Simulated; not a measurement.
# Mg4O4, PBE: a self-consistent calculation at fixed positions

Program: an electronic-structure code (development build), plane waves with its own PAW datasets. The cell is strained, with displaced atoms. It was generated, and needn't be a real material.

## Input

Lengths are in Å, energies in eV and positions fractional. Keys for the starting density, mixing and convergence are left out.

```yaml
crystal:
  lattice:
    - [-4.305184, 2.148317, 2.01045]
    - [2.248758, -2.223564, 4.288479]
    - [2.182839, 2.191757, 0.017055]
  atoms:
    - { symbol: Mg, position: [0.994267, 0.027379, 0.052003] }
    - { symbol: Mg, position: [0.027721, 0.533253, 0.446721] }
    - { symbol: Mg, position: [0.561566, 0.774296, 0.313577] }
    - { symbol: Mg, position: [0.474389, 0.273907, 0.776762] }
    - { symbol: O, position: [0.272048, 0.389541, 0.177624] }
    - { symbol: O, position: [0.280633, 0.946982, 0.725764] }
    - { symbol: O, position: [0.741737, 0.105008, 0.414524] }
    - { symbol: O, position: [0.797005, 0.663988, 0.94098] }
kpoints:
  mp_grid: { grid: [4, 4, 6], shift: [0.5, 0.0, 0.5] }
magnetization:
  spin_polarized: false
scf:
  occupations: { method: fermi_dirac }
  lower_state_search: "off"
hamiltonian:
  pseudopotentials: { kind: paw }
  xc: pbe
basis:
  ecutwfc: 420
```

## Result

- Free energy: -9974.4433 eV per cell, -1246.8054 eV per atom (its zero depends on the PAW datasets)
- Energy extrapolated to zero smearing: -9974.4433 eV per cell
- Valence electrons: 64
- k-points at the start of the run: 48
- Spin: not polarised

Electrons near each atom are the smooth valence density's integral over a sphere (radii in Å: Mg 1.40, O 0.95). The spheres may overlap, only waves up to 11 Å⁻¹ are summed, and the values aren't ionic charges.

| Atom | Electrons |
|---|---|
| Mg 1 | 9.77 |
| Mg 2 | 9.55 |
| Mg 3 | 9.91 |
| Mg 4 | 10.01 |
| O 5 | 5.78 |
| O 6 | 5.75 |
| O 7 | 5.78 |
| O 8 | 5.80 |

Long-wave Fourier components of the smooth valence density, as its integral over the cell times exp(-iG·r), in electrons:

| h k l | d, Å | Re | Im |
|---|---|---|---|
| 0 1 0 | 5.201 | 2.79 | -0.08 |
| 1 0 0 | 4.873 | 0.09 | 0.55 |
| 1 -1 0 | 4.019 | 5.45 | 0.56 |
| 1 1 0 | 3.224 | -7.15 | 4.91 |
| 0 0 1 | 2.957 | 0.10 | -4.42 |
| 1 0 -1 | 2.940 | -1.59 | 4.12 |
| 1 -1 -1 | 2.644 | -2.65 | -4.18 |
| 0 1 -1 | 2.637 | -1.38 | -4.36 |
| 0 2 0 | 2.600 | 2.78 | -2.03 |
| 1 -2 0 | 2.534 | 9.94 | 3.64 |
| 0 1 1 | 2.509 | 11.4 | 0.37 |
| 1 1 -1 | 2.482 | 8.75 | -4.33 |
| 2 0 0 | 2.437 | 8.84 | 0.10 |
| 2 -1 0 | 2.418 | -6.87 | 1.30 |

This state isn't known to be the ground state.
